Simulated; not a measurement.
# SrNiY2O5, PBE: a self-consistent calculation at fixed positions

Program: an electronic-structure code (development build), plane waves with its own PAW datasets. The cell is a known structure type with other elements put in, at an estimated volume. It was generated, and needn't be a real material.

## Input

Lengths are in Å, energies in eV and positions fractional. Keys for the starting density, mixing and convergence are left out.

```yaml
crystal:
  lattice:
    - [0.0, 5.69323387, 0.0]
    - [3.7152761, 0.0, 0.0]
    - [1.85763855, 2.84661694, -5.58955918]
  atoms:
    - { symbol: Sr, position: [0.0, 0.0, 0.0] }
    - { symbol: Ni, position: [0.5, 0.5, 0.0] }
    - { symbol: "Y", position: [0.7025, 0.2025, 0.595] }
    - { symbol: "Y", position: [0.2975, 0.7975, 0.405] }
    - { symbol: O, position: [0.111, 0.3512, 0.2976] }
    - { symbol: O, position: [0.5914, 0.3512, 0.2976] }
    - { symbol: O, position: [0.889, 0.6488, 0.7024] }
    - { symbol: O, position: [0.4086, 0.6488, 0.7024] }
    - { symbol: O, position: [0.5, 0.0, 0.0] }
kpoints:
  mp_grid: { grid: [4, 5, 3], shift: [0.5, 0.5, 0.5] }
magnetization:
  spin_polarized: false
scf:
  occupations: { method: fermi_dirac }
hamiltonian:
  pseudopotentials: { kind: paw }
  xc: pbe
basis:
  ecutwfc: 420
```

## Result

- Free energy: -19929.8205 eV per cell, -2214.4245 eV per atom (its zero depends on the PAW datasets)
- Energy extrapolated to zero smearing: -19929.7503 eV per cell
- Valence electrons: 80
- k-points at the start of the run: 30
- Spin: not polarised

Electrons near each atom are the smooth valence density's integral over a sphere (radii in Å: Sr 1.40, Ni 1.38, Y 1.40, O 0.95). The spheres may overlap, only waves up to 11 Å⁻¹ are summed, and the values aren't ionic charges.

| Atom | Electrons |
|---|---|
| Sr 1 | 7.96 |
| Ni 2 | 18.26 |
| Y 3 | 9.12 |
| Y 4 | 9.12 |
| O 5 | 5.68 |
| O 6 | 5.68 |
| O 7 | 5.68 |
| O 8 | 5.68 |
| O 9 | 5.81 |

Long-wave Fourier components of the smooth valence density, as its integral over the cell times exp(-iG·r), in electrons:

| h k l | d, Å | Re | Im |
|---|---|---|---|
| 0 0 1 | 5.590 | 8.87 | 0.00 |
| 1 0 0 | 5.073 | -20.0 | 0.00 |
| 1 0 1 | 5.073 | -20.0 | 0.00 |
| 0 1 0 | 3.526 | -12.2 | 0.00 |
| 0 1 1 | 3.526 | -12.2 | 0.00 |
| 1 0 2 | 3.118 | -3.83 | 0.00 |
| 1 0 -1 | 3.118 | -3.83 | 0.00 |
| 1 -1 0 | 3.111 | 3.90 | 0.00 |
| 1 1 1 | 3.111 | 3.90 | 0.00 |
| 2 0 1 | 2.847 | 14.3 | 0.00 |
| 0 0 2 | 2.795 | 10.9 | 0.00 |
| 1 1 0 | 2.719 | 20.3 | 0.00 |
| 1 1 2 | 2.719 | 20.3 | 0.00 |
| 1 -1 1 | 2.719 | 20.3 | 0.00 |

This state isn't known to be the ground state.
